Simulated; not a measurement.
# Fe2As2, LDA +U: a self-consistent calculation at fixed positions

Program: an electronic-structure code (development build), plane waves with its own PAW datasets. The cell is a known structure type with other elements put in, at an estimated volume. It was generated, and needn't be a real material.

## Input

Lengths are in Å, energies in eV and positions fractional. Keys for the starting density, mixing and convergence are left out.

```yaml
crystal:
  lattice:
    - [5.26656019, 2.63328009, 2.63328009]
    - [2.63328009, 5.26656019, 2.63328009]
    - [2.63328009, 2.63328009, 5.26656019]
  symmetry: { detect: false, time_reversal: true }
  atoms:
    - { symbol: Fe, position: [0.0, 0.0, 0.0], spin: 5.0 }
    - { symbol: Fe, position: [0.5, 0.5, 0.5], spin: 5.0 }
    - { symbol: As, position: [0.25, 0.25, 0.25] }
    - { symbol: As, position: [0.75, 0.75, 0.75] }
kpoints:
  mp_grid: { grid: [6, 6, 6], shift: [0.0, 0.0, 0.0] }
magnetization:
  spin_polarized: true
scf:
  occupations: { method: fermi_dirac }
hamiltonian:
  pseudopotentials: { kind: paw }
  xc: lda
  hubbard:
    projectors: all-electron-ortho-atomic
    sites: [{ species: Fe, l: d, u_eff: 2.21 }]
basis:
  ecutwfc: 420
```

## Result

- Free energy: -18382.5744 eV per cell, -4595.6436 eV per atom (its zero depends on the PAW datasets)
- Energy extrapolated to zero smearing: -18382.5440 eV per cell
- Valence electrons: 62
- k-points at the start of the run: 112
- Spin: collinear
- Total spin moment of the cell: about 6.1 μB

Electrons near each atom are the smooth valence density's integral over a sphere (radii in Å: Fe 1.40, As 1.40). The spheres may overlap, only waves up to 11 Å⁻¹ are summed, and the values aren't ionic charges. The spin moments are the program's own, from other spheres that don't overlap.

| Atom | Electrons | Spin moment, μB |
|---|---|---|
| Fe 1 | 15.29 | 3.06 |
| Fe 2 | 15.29 | 3.04 |
| As 3 | 14.08 | -0.09 |
| As 4 | 14.08 | -0.09 |

Long-wave Fourier components of the smooth valence density, as its integral over the cell times exp(-iG·r), in electrons:

| h k l | d, Å | Re | Im |
|---|---|---|---|
| 0 1 0 | 3.176 | 0.06 | 0.00 |
| 0 0 1 | 3.176 | -0.05 | 0.00 |
| 1 0 0 | 3.176 | 0.06 | 0.00 |
| 0 1 1 | 3.041 | 2.63 | 0.00 |
| 1 1 0 | 3.041 | 2.60 | 0.00 |
| 1 0 1 | 3.041 | 2.63 | 0.00 |
| 2 2 2 | 3.041 | 2.59 | 0.00 |
| 1 1 2 | 2.633 | 39.2 | 0.00 |
| 1 2 1 | 2.633 | 39.1 | 0.00 |
| 2 1 1 | 2.633 | 39.1 | 0.00 |
| 2 2 1 | 2.417 | -0.05 | 0.00 |
| 2 2 3 | 2.027 | -0.21 | 0.00 |
| 2 3 2 | 2.027 | 0.04 | 0.00 |
| 3 2 2 | 2.027 | 0.04 | 0.00 |

This state isn't known to be the ground state.
